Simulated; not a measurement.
# BiAgCs2Br6, a composed functional: a self-consistent calculation at fixed positions

Program: an electronic-structure code (development build), plane waves with its own PAW datasets. The cell is a known structure type with other elements put in, at an estimated volume, with no exact symmetry. It was generated, and needn't be a real material.

## Input

Lengths are in Å, energies in eV and positions fractional. Keys for the starting density, mixing and convergence are left out.

```yaml
crystal:
  lattice:
    - [-0.02890417, 5.71688974, 5.73240725]
    - [5.70695457, -0.01500606, 5.71850915]
    - [5.69531593, 5.691353, -0.00336844]
  atoms:
    - { symbol: Bi, position: [0.967038, 0.00425, 0.026216] }
    - { symbol: Ag, position: [0.508887, 0.494643, 0.488041] }
    - { symbol: Cs, position: [0.256517, 0.253652, 0.225915] }
    - { symbol: Cs, position: [0.747083, 0.747454, 0.727834] }
    - { symbol: Br, position: [0.245724, 0.763886, 0.244463] }
    - { symbol: Br, position: [0.269343, 0.742522, 0.7619] }
    - { symbol: Br, position: [0.717747, 0.239006, 0.765331] }
    - { symbol: Br, position: [0.74696, 0.254823, 0.229389] }
    - { symbol: Br, position: [0.249512, 0.24462, 0.739309] }
    - { symbol: Br, position: [0.759732, 0.73809, 0.243834] }
kpoints:
  mp_grid: { grid: [3, 3, 3], shift: [0.0, 0.5, 0.5] }
magnetization:
  spin_polarized: false
scf:
  occupations: { method: fermi_dirac }
  lower_state_search: "off"
hamiltonian:
  pseudopotentials: { kind: paw }
  xc: { exchange: { rpbe: 0.26, slater: 0.74 }, correlation: pbesol }
basis:
  ecutwfc: 420
```

## Result

- Free energy: -46793.1313 eV per cell, -4679.3131 eV per atom (its zero depends on the PAW datasets)
- Energy extrapolated to zero smearing: -46793.1311 eV per cell
- Valence electrons: 94
- k-points at the start of the run: 14
- Spin: not polarised

Electrons near each atom are the smooth valence density's integral over a sphere (radii in Å: Bi 1.40, Ag 1.40, Cs 1.40, Br 1.40). The spheres may overlap, only waves up to 11 Å⁻¹ are summed, and the values aren't ionic charges.

| Atom | Electrons |
|---|---|
| Bi 1 | 12.65 |
| Ag 2 | 17.83 |
| Cs 3 | 6.65 |
| Cs 4 | 6.65 |
| Br 5 | 6.01 |
| Br 6 | 6.00 |
| Br 7 | 6.02 |
| Br 8 | 6.08 |
| Br 9 | 6.00 |
| Br 10 | 6.04 |

Long-wave Fourier components of the smooth valence density, as its integral over the cell times exp(-iG·r), in electrons:

| h k l | d, Å | Re | Im |
|---|---|---|---|
| 1 0 0 | 6.629 | -6.72 | 3.29 |
| 0 1 0 | 6.608 | -4.61 | -0.91 |
| 0 0 1 | 6.590 | -2.81 | -3.15 |
| 1 1 1 | 6.584 | -3.27 | -0.67 |
| 1 1 0 | 5.727 | 26.7 | 2.38 |
| 0 1 1 | 5.715 | 26.9 | -1.92 |
| 1 0 1 | 5.712 | 27.1 | -1.81 |
| 1 -1 0 | 4.054 | 25.4 | -0.35 |
| 1 0 -1 | 4.052 | 24.6 | 2.86 |
| 2 1 1 | 4.048 | 25.4 | 0.68 |
| 0 1 -1 | 4.040 | 25.4 | -0.99 |
| 1 2 1 | 4.040 | 25.4 | 1.84 |
| 1 1 2 | 4.026 | 25.1 | 3.63 |
| 2 1 0 | 3.459 | -7.70 | 4.14 |

This state isn't known to be the ground state.
